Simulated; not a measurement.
# Rh3Er, a composed functional +U: a self-consistent calculation at fixed positions

Program: an electronic-structure code (development build), plane waves with its own PAW datasets. The cell is a known structure type with other elements put in, then strained and with its atoms displaced. It was generated, and needn't be a real material.

## Input

Lengths are in Å, energies in eV and positions fractional. Keys for the starting density, mixing and convergence are left out.

```yaml
crystal:
  lattice:
    - [4.082112, 0.004237, -0.009037]
    - [0.004237, 4.094472, -0.004043]
    - [-0.009037, -0.004043, 4.093203]
  atoms:
    - { symbol: Rh, position: [0.017196, 0.471639, 0.467455] }
    - { symbol: Rh, position: [0.587558, 0.966497, 0.466766] }
    - { symbol: Rh, position: [0.457684, 0.477231, 0.949978] }
    - { symbol: Er, position: [0.972352, 0.90384, 0.000392] }
kpoints:
  mp_grid: { grid: [5, 5, 5], shift: [0.5, 0.0, 0.0] }
magnetization:
  spin_polarized: false
scf:
  occupations: { method: fermi_dirac }
hamiltonian:
  pseudopotentials: { kind: paw }
  xc: { exchange: rpw86, correlation: lyp }
  hubbard:
    projectors: all-electron-ortho-atomic
    sites:
      - { species: Er, l: f, u_eff: 6.15 }
      - { species: Rh, l: d, u_eff: 0.6 }
basis:
  ecutwfc: 420
```

## Result

- Free energy: -31472.4386 eV per cell, -7868.1097 eV per atom (its zero depends on the PAW datasets)
- Energy extrapolated to zero smearing: -31472.3349 eV per cell
- Valence electrons: 73
- k-points at the start of the run: 63
- Spin: not polarised

Electrons near each atom are the smooth valence density's integral over a sphere (radii in Å: Rh 1.40, Er 1.40). The spheres may overlap, only waves up to 11 Å⁻¹ are summed, and the values aren't ionic charges.

| Atom | Electrons |
|---|---|
| Rh 1 | 16.29 |
| Rh 2 | 16.31 |
| Rh 3 | 16.25 |
| Er 4 | 20.51 |

Eigenvalues of the Hubbard occupation matrices (for one spin):

- Rh 1 4d: 0.75 0.76 0.81 0.90 0.92
- Rh 2 4d: 0.75 0.77 0.84 0.89 0.91
- Rh 3 4d: 0.76 0.76 0.83 0.89 0.91
- Er 4 4f: 0.01 0.90 0.98 0.99 0.99 0.99 1.00

Long-wave Fourier components of the smooth valence density, as the integral over the cell of the density times exp(-iG·r), in electrons:

| h k l | d, Å | Re | Im |
|---|---|---|---|
| 0 1 0 | 4.095 | 1.11 | 8.37 |
| 0 0 1 | 4.093 | 4.03 | -1.38 |
| 1 0 0 | 4.082 | 6.16 | 4.99 |
| 0 1 -1 | 2.898 | 1.44 | 9.64 |
| 1 0 -1 | 2.897 | 1.27 | -0.97 |
| 1 1 0 | 2.894 | -0.49 | 16.9 |
| 0 1 1 | 2.892 | 2.56 | 3.13 |
| 1 -1 0 | 2.888 | 5.77 | 5.45 |
| 1 0 1 | 2.884 | 4.79 | -7.78 |
| 1 1 -1 | 2.368 | 32.6 | 3.81 |
| 1 -1 -1 | 2.362 | 31.5 | -17.5 |
| 1 1 1 | 2.358 | 31.4 | 15.2 |
| 1 -1 1 | 2.358 | 34.1 | -6.62 |
| 0 2 0 | 2.047 | 23.3 | 17.0 |

This state isn't known to be the ground state. Spin polarisation was switched off, and a magnetic state may lie much lower.
